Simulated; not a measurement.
# PdSi2Rh2, r2SCAN with spin-orbit coupling: a self-consistent calculation at fixed positions

Program: an electronic-structure code (development build), plane waves with its own PAW datasets. The cell is a known structure type with other elements put in, then strained and with its atoms displaced. It was generated, and needn't be a real material.

## Input

Lengths are in Å, energies in eV and positions fractional. Keys for the starting density, mixing and convergence are left out.

```yaml
crystal:
  lattice:
    - [-0.023204, 3.924823, -0.095504]
    - [3.985413, -0.023204, 0.027013]
    - [1.949368, 2.063015, -4.800691]
  atoms:
    - { symbol: Pd, position: [0.990356, 0.993596, 0.010363], spin: 1, spin_axis: [0.34954, 0.36992, -0.8608] }
    - { symbol: Si, position: [0.365093, 0.360337, 0.241532] }
    - { symbol: Si, position: [0.627709, 0.632222, 0.744464] }
    - { symbol: Rh, position: [0.760795, 0.253449, 0.496193], spin: 1, spin_axis: [0.34954, 0.36992, -0.8608] }
    - { symbol: Rh, position: [0.263097, 0.753791, 0.492435], spin: 1, spin_axis: [0.34954, 0.36992, -0.8608] }
kpoints:
  mp_grid: { grid: [5, 5, 4], shift: [0.0, 0.5, 0.0] }
magnetization:
  noncollinear: true
  spin_orbit: true
scf:
  occupations: { method: cold, width: 0.2059 }
hamiltonian:
  pseudopotentials: { kind: paw_fr }
  xc: r2scan
basis:
  ecutwfc: 500
```

## Result

- Free energy: -21075.8464 eV per cell, -4215.1693 eV per atom (its zero depends on the PAW datasets)
- Energy extrapolated to zero smearing: -21075.8460 eV per cell
- Valence electrons: 60
- k-points at the start of the run: 100
- Spin: spinor wavefunctions, with every site's spin moment under 0.01 μB

Electrons near each atom are the smooth valence density's integral over a sphere (radii in Å: Pd 1.40, Si 1.40, Rh 1.40). The spheres may overlap, only waves up to 11 Å⁻¹ are summed, and the values aren't ionic charges.

| Atom | Electrons |
|---|---|
| Pd 1 | 17.09 |
| Si 2 | 4.11 |
| Si 3 | 4.07 |
| Rh 4 | 16.76 |
| Rh 5 | 16.75 |

Long-wave Fourier components of the smooth valence density, as its integral over the cell times exp(-iG·r), in electrons:

| h k l | d, Å | Re | Im |
|---|---|---|---|
| 0 0 1 | 4.762 | -13.0 | -1.98 |
| 0 1 0 | 3.693 | 11.2 | 0.49 |
| 1 0 1 | 3.688 | 10.8 | -0.23 |
| 0 1 1 | 3.659 | 11.1 | -0.51 |
| 1 0 0 | 3.567 | 10.8 | 0.76 |
| 1 -1 0 | 2.811 | -7.45 | 1.30 |
| 1 1 1 | 2.779 | -7.42 | 1.82 |
| 1 0 2 | 2.527 | 11.1 | -0.61 |
| 0 1 -1 | 2.499 | 10.4 | 1.05 |
| 1 -1 1 | 2.468 | 27.4 | -0.74 |
| 0 1 2 | 2.467 | 10.0 | -0.83 |
| 1 1 2 | 2.427 | 27.0 | -0.75 |
| 1 0 -1 | 2.412 | 10.4 | 1.16 |
| 0 0 2 | 2.381 | 25.4 | -0.09 |

This state isn't known to be the ground state.
